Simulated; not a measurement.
# O8Cr2Cu2, PBE: a self-consistent calculation at fixed positions

Program: an electronic-structure code (development build), plane waves with its own PAW datasets. The cell is a known structure type with other elements put in, then strained and with its atoms displaced. It was generated, and needn't be a real material.

## Input

Lengths are in Å, energies in eV and positions fractional. Keys for the starting density, mixing and convergence are left out.

```yaml
crystal:
  lattice:
    - [4.69751, 0.013908, -0.007406]
    - [-0.200937, 4.742776, -0.015199]
    - [-0.92018, 0.042015, 5.800295]
  atoms:
    - { symbol: O, position: [0.789023, 0.564461, 0.351454] }
    - { symbol: O, position: [0.176766, 0.433153, 0.623513] }
    - { symbol: Cr, position: [0.041723, 0.24143, 0.343692] }
    - { symbol: Cr, position: [0.963045, 0.749408, 0.660899] }
    - { symbol: O, position: [0.232293, 0.948921, 0.424807] }
    - { symbol: O, position: [0.77387, 0.047047, 0.608245] }
    - { symbol: Cu, position: [0.471854, 0.230685, 0.844753] }
    - { symbol: Cu, position: [0.530005, 0.768852, 0.15575] }
    - { symbol: O, position: [0.267271, 0.448203, 0.152338] }
    - { symbol: O, position: [0.746206, 0.552166, 0.847379] }
    - { symbol: O, position: [0.733771, 0.131098, 0.148525] }
    - { symbol: O, position: [0.268506, 0.895262, 0.867216] }
kpoints:
  mp_grid: { grid: [4, 4, 3], shift: [0.5, 0.0, 0.5] }
magnetization:
  spin_polarized: false
scf:
  occupations: { method: fermi_dirac }
  lower_state_search: "off"
hamiltonian:
  pseudopotentials: { kind: paw }
  xc: pbe
basis:
  ecutwfc: 420
```

## Result

- Free energy: -24538.1868 eV per cell, -2044.8489 eV per atom (its zero depends on the PAW datasets)
- Energy extrapolated to zero smearing: -24538.1015 eV per cell
- Valence electrons: 114
- k-points at the start of the run: 24
- Spin: not polarised

Electrons near each atom are the smooth valence density's integral over a sphere (radii in Å: O 0.95, Cr 1.40, Cu 1.40). The spheres may overlap, only waves up to 11 Å⁻¹ are summed, and the values aren't ionic charges.

| Atom | Electrons |
|---|---|
| O 1 | 5.62 |
| O 2 | 5.67 |
| Cr 3 | 15.07 |
| Cr 4 | 15.02 |
| O 5 | 5.60 |
| O 6 | 5.60 |
| Cu 7 | 18.94 |
| Cu 8 | 19.08 |
| O 9 | 5.51 |
| O 10 | 5.53 |
| O 11 | 5.65 |
| O 12 | 5.65 |

Long-wave Fourier components of the smooth valence density, as its integral over the cell times exp(-iG·r), in electrons:

| h k l | d, Å | Re | Im |
|---|---|---|---|
| 0 0 1 | 5.799 | 3.14 | 0.21 |
| 0 1 0 | 4.743 | 2.62 | -0.55 |
| 1 0 0 | 4.635 | -7.48 | 0.27 |
| 1 0 -1 | 3.937 | -34.7 | -0.51 |
| 0 1 1 | 3.680 | 4.40 | 1.16 |
| 0 1 -1 | 3.663 | -6.06 | -0.99 |
| 1 -1 0 | 3.380 | 2.66 | -0.84 |
| 1 0 1 | 3.370 | -29.4 | 2.03 |
| 1 1 0 | 3.254 | -12.5 | -1.15 |
| 1 -1 -1 | 3.083 | -41.8 | 0.32 |
| 1 1 -1 | 2.978 | 34.5 | 1.34 |
| 0 0 2 | 2.900 | -20.3 | -0.46 |
| 1 -1 1 | 2.781 | 34.0 | -1.94 |
| 1 1 1 | 2.715 | -32.5 | -0.59 |

This state isn't known to be the ground state.
